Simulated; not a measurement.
# ZrS6Cs2, PBE: a self-consistent calculation at fixed positions

Program: an electronic-structure code (development build), plane waves with its own PAW datasets. The cell is a known structure type with other elements put in, at an estimated volume. It was generated, and needn't be a real material.

## Input

Lengths are in Å, energies in eV and positions fractional. Keys for the starting density, mixing and convergence are left out.

```yaml
crystal:
  lattice:
    - [3.542401, 6.135616, 0.0]
    - [-3.542401, 6.135616, 0.0]
    - [0.0, 0.0, 5.53742]
  atoms:
    - { symbol: Zr, position: [0.0, 0.0, 0.0] }
    - { symbol: S, position: [0.16, 0.68, 0.198] }
    - { symbol: S, position: [0.16, 0.16, 0.198] }
    - { symbol: S, position: [0.68, 0.16, 0.198] }
    - { symbol: S, position: [0.84, 0.32, 0.802] }
    - { symbol: S, position: [0.32, 0.84, 0.802] }
    - { symbol: S, position: [0.84, 0.84, 0.802] }
    - { symbol: Cs, position: [0.3333, 0.3334, 0.692] }
    - { symbol: Cs, position: [0.6667, 0.6666, 0.308] }
kpoints:
  mp_grid: { grid: [3, 3, 3], shift: [0.0, 0.0, 0.0] }
magnetization:
  spin_polarized: false
scf:
  occupations: { method: fermi_dirac }
  lower_state_search: "off"
hamiltonian:
  pseudopotentials: { kind: paw }
  xc: pbe
basis:
  ecutwfc: 420
```

## Result

- Free energy: -20937.9919 eV per cell, -2326.4435 eV per atom (its zero depends on the PAW datasets)
- Energy extrapolated to zero smearing: -20937.7816 eV per cell
- Valence electrons: 66
- k-points at the start of the run: 10
- Spin: not polarised

Electrons near each atom are the smooth valence density's integral over a sphere (radii in Å: Zr 1.40, S 1.32, Cs 1.40). The spheres may overlap, only waves up to 11 Å⁻¹ are summed, and the values aren't ionic charges.

| Atom | Electrons |
|---|---|
| Zr 1 | 11.24 |
| S 2 | 5.25 |
| S 3 | 5.25 |
| S 4 | 5.25 |
| S 5 | 5.25 |
| S 6 | 5.25 |
| S 7 | 5.25 |
| Cs 8 | 6.71 |
| Cs 9 | 6.71 |

Long-wave Fourier components of the smooth valence density, as its integral over the cell times exp(-iG·r), in electrons:

| h k l | d, Å | Re | Im |
|---|---|---|---|
| 0 1 0 | 6.136 | 9.60 | 0.00 |
| 1 1 0 | 6.136 | 9.60 | 0.00 |
| 1 0 0 | 6.136 | 9.60 | 0.00 |
| 0 0 1 | 5.537 | 14.1 | 0.00 |
| 0 1 1 | 4.111 | 13.3 | 0.00 |
| 0 1 -1 | 4.111 | 9.21 | 0.00 |
| 1 0 1 | 4.111 | 13.3 | 0.00 |
| 1 0 -1 | 4.111 | 9.21 | 0.00 |
| 1 1 1 | 4.111 | 9.21 | 0.00 |
| 1 1 -1 | 4.111 | 13.3 | 0.00 |
| 1 2 0 | 3.542 | 8.65 | 0.00 |
| 1 -1 0 | 3.542 | 8.65 | 0.00 |
| 2 1 0 | 3.542 | 8.65 | 0.00 |
| 0 2 0 | 3.068 | -5.02 | 0.00 |

This state isn't known to be the ground state.
